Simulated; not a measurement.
# Ti3O12Sr4, r2SCAN: a self-consistent calculation at fixed positions

Program: an electronic-structure code (development build), plane waves with its own PAW datasets. The cell is a crystal's, with a point defect. It was generated, and needn't be a real material.

## Input

Lengths are in Å, energies in eV and positions fractional. Keys for the starting density, mixing and convergence are left out.

```yaml
crystal:
  lattice:
    - [3.89293947, 3.89293947, 0.0]
    - [-3.89293947, 3.89293947, 0.0]
    - [0.0, 0.0, 7.78587893]
  atoms:
    - { symbol: Ti, position: [0.0, 0.0, 0.5] }
    - { symbol: Ti, position: [0.5, 0.5, 0.0] }
    - { symbol: Ti, position: [0.5, 0.5, 0.5] }
    - { symbol: O, position: [0.24917248, 0.75082752, 0.0], spin: 0.6667 }
    - { symbol: O, position: [0.25, 0.75, 0.5] }
    - { symbol: O, position: [0.75082752, 0.24917248, 0.0], spin: 0.6667 }
    - { symbol: O, position: [0.75, 0.25, 0.5] }
    - { symbol: O, position: [0.24917248, 0.24917248, 0.0], spin: 0.6667 }
    - { symbol: O, position: [0.25, 0.25, 0.5] }
    - { symbol: O, position: [0.75082752, 0.75082752, 0.0], spin: 0.6667 }
    - { symbol: O, position: [0.75, 0.75, 0.5] }
    - { symbol: O, position: [0.0, 0.0, 0.24917248], spin: 0.6667 }
    - { symbol: O, position: [0.0, 0.0, 0.75082752], spin: 0.6667 }
    - { symbol: O, position: [0.5, 0.5, 0.25] }
    - { symbol: O, position: [0.5, 0.5, 0.75] }
    - { symbol: Sr, position: [0.5, 0.0, 0.25] }
    - { symbol: Sr, position: [0.5, 0.0, 0.75] }
    - { symbol: Sr, position: [0.0, 0.5, 0.25] }
    - { symbol: Sr, position: [0.0, 0.5, 0.75] }
kpoints:
  mp_grid: { grid: [3, 3, 3], shift: [0.0, 0.0, 0.0] }
magnetization:
  spin_polarized: true
scf:
  occupations: { method: fermi_dirac, width: 0.0267 }
hamiltonian:
  pseudopotentials: { kind: paw }
  xc: r2scan
basis:
  ecutwfc: 500
```

## Result

- Free energy: -28577.8186 eV per cell, -1504.0957 eV per atom (its zero depends on the PAW datasets)
- Energy extrapolated to zero smearing: -28577.8090 eV per cell
- Valence electrons: 148
- k-points at the start of the run: 6
- Spin: collinear
- Total spin moment of the cell: about 4.0 μB

Electrons near each atom are the smooth valence density's integral over a sphere (radii in Å: Ti 1.40, O 0.95, Sr 1.40). The spheres may overlap, only waves up to 11 Å⁻¹ are summed, and the values aren't ionic charges. The spin moments are the program's own, from other spheres that don't overlap.

| Atom | Electrons | Spin moment, μB |
|---|---|---|
| Ti 1 | 12.08 | -0.07 |
| Ti 2 | 12.10 | -0.12 |
| Ti 3 | 12.09 | -0.02 |
| O 4 | 5.52 | 0.61 |
| O 5 | 5.77 | 0.07 |
| O 6 | 5.52 | 0.61 |
| O 7 | 5.77 | 0.07 |
| O 8 | 5.52 | 0.61 |
| O 9 | 5.77 | 0.07 |
| O 10 | 5.52 | 0.61 |
| O 11 | 5.77 | 0.07 |
| O 12 | 5.53 | 0.55 |
| O 13 | 5.53 | 0.55 |
| O 14 | 5.76 | 0.12 |
| O 15 | 5.76 | 0.12 |
| Sr 16 | 8.04 | -0.01 |
| Sr 17 | 8.04 | -0.01 |
| Sr 18 | 8.04 | -0.01 |
| Sr 19 | 8.04 | -0.01 |

Long-wave Fourier components of the smooth valence density, as its integral over the cell times exp(-iG·r), in electrons:

| h k l | d, Å | Re | Im |
|---|---|---|---|
| 0 0 1 | 7.786 | -10.8 | 0.00 |
| 0 1 0 | 5.505 | -9.73 | 0.00 |
| 1 0 0 | 5.505 | -9.73 | 0.00 |
| 0 1 1 | 4.495 | -8.92 | 0.00 |
| 0 1 -1 | 4.495 | -8.92 | 0.00 |
| 1 0 1 | 4.495 | -8.92 | 0.00 |
| 1 0 -1 | 4.495 | -8.92 | 0.00 |
| 1 -1 0 | 3.893 | 21.9 | 0.00 |
| 1 1 0 | 3.893 | 21.9 | 0.00 |
| 0 0 2 | 3.893 | 21.9 | 0.00 |
| 1 1 1 | 3.482 | -7.80 | 0.00 |
| 1 1 -1 | 3.482 | -7.80 | 0.00 |
| 1 -1 1 | 3.482 | -7.80 | 0.00 |
| 1 -1 -1 | 3.482 | -7.80 | 0.00 |

This state isn't known to be the ground state.
